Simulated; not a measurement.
# Ge2F2Yb, r2SCAN +U: a self-consistent calculation at fixed positions

Program: an electronic-structure code (development build), plane waves with its own PAW datasets. The cell is a known structure type with other elements put in, at an estimated volume. It was generated, and needn't be a real material.

## Input

Lengths are in Å, energies in eV and positions fractional. Keys for the starting density, mixing and convergence are left out.

```yaml
crystal:
  lattice:
    - [0.0, 3.918483, 0.0]
    - [3.918483, 0.0, 0.0]
    - [1.959241, 1.959241, -5.301659]
  atoms:
    - { symbol: Ge, position: [0.3863, 0.3863, 0.2274] }
    - { symbol: Ge, position: [0.6137, 0.6137, 0.7726] }
    - { symbol: F, position: [0.75, 0.25, 0.5] }
    - { symbol: F, position: [0.25, 0.75, 0.5] }
    - { symbol: Yb, position: [0.0, 0.0, 0.0] }
kpoints:
  mp_grid: { grid: [5, 5, 4], shift: [0.0, 0.0, 0.0] }
magnetization:
  spin_polarized: false
scf:
  occupations: { method: tetrahedron }
  lower_state_search: "off"
hamiltonian:
  pseudopotentials: { kind: paw }
  xc: r2scan
  hubbard:
    projectors: all-electron-ortho-atomic
    sites: [{ species: Yb, l: f, u_eff: 6.37 }]
basis:
  ecutwfc: 500
```

## Result

- Free energy: -24029.6246 eV per cell, -4805.9249 eV per atom (its zero depends on the PAW datasets)
- Valence electrons: 66
- k-points at the start of the run: 33
- Spin: not polarised

Electrons near each atom are the smooth valence density's integral over a sphere (radii in Å: Ge 1.40, F 0.96, Yb 1.40). The spheres may overlap, only waves up to 11 Å⁻¹ are summed, and the values aren't ionic charges.

| Atom | Electrons |
|---|---|
| Ge 1 | 12.73 |
| Ge 2 | 12.73 |
| F 3 | 6.66 |
| F 4 | 6.66 |
| Yb 5 | 22.13 |

Eigenvalues of the Hubbard occupation matrices (for one spin):

- Yb 5 4f: 0.99 0.99 0.99 0.99 0.99 1.00 1.00

Long-wave Fourier components of the smooth valence density, as its integral over the cell times exp(-iG·r), in electrons:

| h k l | d, Å | Re | Im |
|---|---|---|---|
| 0 0 1 | 5.302 | 11.5 | 0.00 |
| 0 1 0 | 3.675 | 2.10 | 0.00 |
| 1 0 0 | 3.675 | 2.10 | 0.00 |
| 0 1 1 | 3.675 | 2.10 | 0.00 |
| 1 0 1 | 3.675 | 2.10 | 0.00 |
| 1 1 1 | 2.771 | 23.4 | 0.00 |
| 1 -1 0 | 2.771 | 23.4 | 0.00 |
| 0 0 2 | 2.651 | 8.73 | 0.00 |
| 0 1 2 | 2.624 | 24.7 | 0.00 |
| 0 1 -1 | 2.624 | 24.7 | 0.00 |
| 1 0 2 | 2.624 | 24.7 | 0.00 |
| 1 0 -1 | 2.624 | 24.7 | 0.00 |
| 1 1 0 | 2.456 | 26.6 | 0.00 |
| 1 -1 1 | 2.456 | 26.6 | 0.00 |

This state isn't known to be the ground state.
